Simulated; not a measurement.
# Ru2N4C, r2SCAN: a self-consistent calculation at fixed positions

Program: an electronic-structure code (development build), plane waves with its own PAW datasets. The cell is a crystal's, with a point defect. It was generated, and needn't be a real material.

## Input

Lengths are in Å, energies in eV and positions fractional. Keys for the starting density, mixing and convergence are left out.

```yaml
crystal:
  lattice:
    - [3.213494, 0.000933, -0.001693]
    - [-1.605939, 2.779353, -0.000653]
    - [-0.004977, -0.005091, 9.436216]
  atoms:
    - { symbol: Ru, position: [0.990074, 0.997893, 0.499344] }
    - { symbol: Ru, position: [0.008062, 0.00908, 0.000176] }
    - { symbol: "N", position: [0.669642, 0.331451, 0.382275] }
    - { symbol: "N", position: [0.339117, 0.675871, 0.884451] }
    - { symbol: "N", position: [0.661072, 0.330957, 0.119881] }
    - { symbol: "N", position: [0.335422, 0.664371, 0.619236] }
    - { symbol: C, position: [0.671439, 0.337573, 0.249147] }
kpoints:
  mp_grid: { grid: [6, 6, 2], shift: [0.5, 0.5, 0.5] }
magnetization:
  spin_polarized: false
scf:
  occupations: { method: fermi_dirac }
  lower_state_search: "off"
hamiltonian:
  pseudopotentials: { kind: paw }
  xc: r2scan
basis:
  ecutwfc: 500
```

## Result

- Free energy: -13566.0906 eV per cell, -1938.0129 eV per atom (its zero depends on the PAW datasets)
- Energy extrapolated to zero smearing: -13565.9542 eV per cell
- Valence electrons: 56
- k-points at the start of the run: 36
- Spin: not polarised

Electrons near each atom are the smooth valence density's integral over a sphere (radii in Å: Ru 1.40, N 1.02, C 1.06). The spheres may overlap, only waves up to 11 Å⁻¹ are summed, and the values aren't ionic charges.

| Atom | Electrons |
|---|---|
| Ru 1 | 15.14 |
| Ru 2 | 15.16 |
| N 3 | 5.39 |
| N 4 | 4.54 |
| N 5 | 5.45 |
| N 6 | 4.52 |
| C 7 | 5.19 |

Long-wave Fourier components of the smooth valence density, as its integral over the cell times exp(-iG·r), in electrons:

| h k l | d, Å | Re | Im |
|---|---|---|---|
| 0 0 1 | 9.436 | 0.05 | -3.74 |
| 0 0 2 | 4.718 | 23.8 | 0.02 |
| 0 0 3 | 3.145 | 0.05 | 2.05 |
| 1 0 0 | 2.783 | 10.5 | 2.06 |
| 1 -1 0 | 2.781 | 10.6 | -1.34 |
| 0 1 0 | 2.780 | 10.7 | -2.22 |
| 1 0 -1 | 2.670 | -8.73 | -1.97 |
| 1 -1 -1 | 2.668 | 8.60 | -1.47 |
| 1 0 1 | 2.668 | 8.42 | -0.16 |
| 1 -1 1 | 2.668 | -8.59 | 0.60 |
| 0 1 -1 | 2.667 | 8.77 | -1.55 |
| 0 1 1 | 2.666 | -8.52 | 0.59 |
| 1 0 -2 | 2.398 | 15.4 | -1.65 |
| 1 -1 -2 | 2.397 | 15.4 | 2.16 |

This state isn't known to be the ground state.
